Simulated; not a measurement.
# Rb2Br6W, PBE with spin-orbit coupling: a self-consistent calculation at fixed positions

Program: an electronic-structure code (development build), plane waves with its own PAW datasets. The cell is strained, with displaced atoms. It was generated, and needn't be a real material.

## Input

Lengths are in Å, energies in eV and positions fractional. Keys for the starting density, mixing and convergence are left out.

```yaml
crystal:
  lattice:
    - [-0.014676, 5.166109, 5.177176]
    - [5.151997, 0.000747, 5.161753]
    - [5.167674, 5.166362, -0.01493]
  atoms:
    - { symbol: Rb, position: [0.264128, 0.248046, 0.245391] }
    - { symbol: Rb, position: [0.738758, 0.755893, 0.754995] }
    - { symbol: Br, position: [0.759001, 0.242847, 0.232839] }
    - { symbol: Br, position: [0.233778, 0.755004, 0.248348] }
    - { symbol: Br, position: [0.24699, 0.753924, 0.757723] }
    - { symbol: Br, position: [0.763622, 0.237893, 0.762708] }
    - { symbol: Br, position: [0.235099, 0.240359, 0.756923] }
    - { symbol: Br, position: [0.751696, 0.771349, 0.236435] }
    - { symbol: W, position: [0.001155, 0.996456, 0.996849] }
kpoints:
  mp_grid: { grid: [3, 3, 3], shift: [0.0, 0.0, 0.0] }
magnetization:
  noncollinear: true
  spin_orbit: true
scf:
  occupations: { method: fermi_dirac }
hamiltonian:
  pseudopotentials: { kind: paw_fr }
  xc: pbe
basis:
  ecutwfc: 420
```

## Result

- Free energy: -33655.6433 eV per cell, -3739.5159 eV per atom (its zero depends on the PAW datasets)
- Energy extrapolated to zero smearing: -33655.5350 eV per cell
- Valence electrons: 74
- k-points at the start of the run: 14
- Spin: spinor wavefunctions, with every site's spin moment under 0.01 μB

Electrons near each atom are the smooth valence density's integral over a sphere (radii in Å: Rb 1.40, Br 1.40, W 1.40). The spheres may overlap, only waves up to 11 Å⁻¹ are summed, and the values aren't ionic charges.

| Atom | Electrons |
|---|---|
| Rb 1 | 7.45 |
| Rb 2 | 7.44 |
| Br 3 | 6.16 |
| Br 4 | 6.15 |
| Br 5 | 6.16 |
| Br 6 | 6.19 |
| Br 7 | 6.17 |
| Br 8 | 6.18 |
| W 9 | 12.49 |

Long-wave Fourier components of the smooth valence density, as its integral over the cell times exp(-iG·r), in electrons:

| h k l | d, Å | Re | Im |
|---|---|---|---|
| 0 0 1 | 5.982 | 14.1 | 0.23 |
| 1 0 0 | 5.981 | 12.5 | -0.05 |
| 1 1 1 | 5.959 | 14.6 | 0.41 |
| 0 1 0 | 5.957 | 14.0 | 0.22 |
| 1 1 0 | 5.177 | 8.30 | 0.63 |
| 0 1 1 | 5.167 | 8.22 | -0.07 |
| 1 0 1 | 5.166 | 8.25 | 1.31 |
| 1 0 -1 | 3.668 | 11.3 | 0.23 |
| 2 1 1 | 3.657 | 11.4 | -0.61 |
| 0 1 -1 | 3.656 | 11.4 | -0.24 |
| 1 1 2 | 3.654 | 11.4 | 0.51 |
| 1 -1 0 | 3.653 | 11.2 | 0.71 |
| 1 2 1 | 3.647 | 11.4 | 0.13 |
| 2 1 0 | 3.126 | 8.60 | -0.01 |

A later search on this cell and these settings reached a state 20 meV per atom lower, so the state above isn't the ground state.
